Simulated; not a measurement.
# Pb2PtPd3Gd4, r2SCAN: a self-consistent calculation at fixed positions

Program: an electronic-structure code (development build), plane waves with its own PAW datasets. The cell is a crystal's, with a point defect. It was generated, and needn't be a real material.

## Input

Lengths are in Å, energies in eV and positions fractional. Keys for the starting density, mixing and convergence are left out.

```yaml
crystal:
  lattice:
    - [7.611683, 0.003173, -0.154823]
    - [0.003173, 7.375793, 0.145096]
    - [-0.074015, 0.069365, 3.602307]
  atoms:
    - { symbol: Pb, position: [0.991843, 0.006018, 0.004137] }
    - { symbol: Pb, position: [0.499231, 0.506809, 0.968584] }
    - { symbol: Pt, position: [0.379566, 0.872294, 0.013752] }
    - { symbol: Pd, position: [0.133965, 0.37131, 0.013526] }
    - { symbol: Pd, position: [0.621312, 0.126504, 0.976831] }
    - { symbol: Pd, position: [0.8713, 0.606607, 0.009619] }
    - { symbol: Gd, position: [0.169405, 0.690822, 0.51393] }
    - { symbol: Gd, position: [0.307405, 0.170243, 0.538992] }
    - { symbol: Gd, position: [0.822637, 0.312613, 0.50084] }
    - { symbol: Gd, position: [0.659782, 0.827919, 0.491604] }
kpoints:
  mp_grid: { grid: [3, 3, 5], shift: [0.5, 0.5, 0.0] }
magnetization:
  spin_polarized: false
scf:
  occupations: { method: fermi_dirac, width: 0.0416 }
  lower_state_search: standard
hamiltonian:
  pseudopotentials: { kind: paw }
  xc: r2scan
basis:
  ecutwfc: 500
```

## Result

- Free energy: -94695.8283 eV per cell, -9469.5828 eV per atom (its zero depends on the PAW datasets)
- Energy extrapolated to zero smearing: -94695.7929 eV per cell
- Valence electrons: 172
- k-points at the start of the run: 23
- Spin: not polarised

Electrons near each atom are the smooth valence density's integral over a sphere (radii in Å: Pb 1.40, Pt 1.40, Pd 1.40, Gd 1.40). The spheres may overlap, only waves up to 11 Å⁻¹ are summed, and the values aren't ionic charges.

| Atom | Electrons |
|---|---|
| Pb 1 | 12.26 |
| Pb 2 | 12.23 |
| Pt 3 | 17.34 |
| Pd 4 | 17.58 |
| Pd 5 | 17.61 |
| Pd 6 | 17.51 |
| Gd 7 | 16.04 |
| Gd 8 | 16.09 |
| Gd 9 | 16.07 |
| Gd 10 | 16.07 |

Long-wave Fourier components of the smooth valence density, as its integral over the cell times exp(-iG·r), in electrons:

| h k l | d, Å | Re | Im |
|---|---|---|---|
| 1 0 0 | 7.607 | -0.86 | -0.73 |
| 0 1 0 | 7.372 | 1.87 | -1.47 |
| 1 1 0 | 5.299 | -19.1 | -4.54 |
| 1 -1 0 | 5.288 | -21.1 | 2.33 |
| 2 0 0 | 3.803 | -11.3 | -3.24 |
| 0 2 0 | 3.686 | -11.4 | -1.50 |
| 0 0 1 | 3.598 | 21.9 | 3.86 |
| 2 1 0 | 3.383 | -0.39 | 2.75 |
| 2 -1 0 | 3.377 | 1.93 | -7.14 |
| 1 2 0 | 3.320 | 4.13 | 2.07 |
| 1 -2 0 | 3.314 | -4.07 | 4.97 |
| 1 0 -1 | 3.305 | -2.67 | 4.83 |
| 0 1 1 | 3.284 | 0.19 | -1.27 |
| 1 0 1 | 3.202 | 0.78 | -2.67 |

This state isn't known to be the ground state.
